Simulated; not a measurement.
# As2Li2O6, RPBE: a self-consistent calculation at fixed positions

Program: an electronic-structure code (development build), plane waves with its own PAW datasets. The cell is strained, with displaced atoms. It was generated, and needn't be a real material.

## Input

Lengths are in Å, energies in eV and positions fractional. Keys for the starting density, mixing and convergence are left out.

```yaml
crystal:
  lattice:
    - [2.357202, 4.068012, -0.01746]
    - [-2.334095, 4.054671, -0.009704]
    - [-0.015343, -2.723012, 4.629974]
  atoms:
    - { symbol: As, position: [0.323872, 0.341542, 0.004771] }
    - { symbol: As, position: [0.674592, 0.650665, 0.983327] }
    - { symbol: Li, position: [0.122029, 0.13149, 0.407895] }
    - { symbol: Li, position: [0.878387, 0.852733, 0.573127] }
    - { symbol: O, position: [0.277836, 0.561666, 0.788853] }
    - { symbol: O, position: [0.920677, 0.296777, 0.766711] }
    - { symbol: O, position: [0.530858, 0.947908, 0.766009] }
    - { symbol: O, position: [0.721172, 0.420432, 0.217216] }
    - { symbol: O, position: [0.080519, 0.69319, 0.210737] }
    - { symbol: O, position: [0.444644, 0.070366, 0.210117] }
kpoints:
  mp_grid: { grid: [5, 5, 4], shift: [0.5, 0.0, 0.5] }
magnetization:
  spin_polarized: false
scf:
  occupations: { method: fermi_dirac }
  lower_state_search: "off"
hamiltonian:
  pseudopotentials: { kind: paw }
  xc: rpbe
basis:
  ecutwfc: 420
```

## Result

- Free energy: -13548.9436 eV per cell, -1354.8944 eV per atom (its zero depends on the PAW datasets)
- Energy extrapolated to zero smearing: -13548.9436 eV per cell
- Valence electrons: 72
- k-points at the start of the run: 50
- Spin: not polarised

Electrons near each atom are the smooth valence density's integral over a sphere (radii in Å: As 1.40, Li 1.40, O 0.95). The spheres may overlap, only waves up to 11 Å⁻¹ are summed, and the values aren't ionic charges.

| Atom | Electrons |
|---|---|
| As 1 | 17.32 |
| As 2 | 16.42 |
| Li 3 | 3.75 |
| Li 4 | 3.52 |
| O 5 | 5.91 |
| O 6 | 5.93 |
| O 7 | 5.85 |
| O 8 | 5.85 |
| O 9 | 5.97 |
| O 10 | 5.88 |

Long-wave Fourier components of the smooth valence density, as the integral over the cell of the density times exp(-iG·r), in electrons:

| h k l | d, Å | Re | Im |
|---|---|---|---|
| 0 0 1 | 4.621 | 26.2 | 0.90 |
| 1 1 -1 | 3.904 | -12.8 | 1.40 |
| 1 0 0 | 3.901 | -9.77 | -0.84 |
| 0 1 0 | 3.889 | -12.9 | -1.36 |
| 1 0 -1 | 3.521 | -12.2 | -0.33 |
| 0 1 -1 | 3.499 | -13.8 | -0.01 |
| 1 1 0 | 3.494 | -12.8 | -0.14 |
| 1 1 -2 | 2.645 | -12.1 | 0.08 |
| 0 1 1 | 2.633 | -14.0 | -0.53 |
| 1 0 1 | 2.631 | -11.1 | -1.43 |
| 2 1 -1 | 2.351 | 10.9 | -0.19 |
| 1 -1 0 | 2.346 | 6.34 | -0.99 |
| 1 2 -1 | 2.339 | 10.0 | 0.25 |
| 0 0 2 | 2.310 | -2.20 | -0.32 |

This state isn't known to be the ground state.
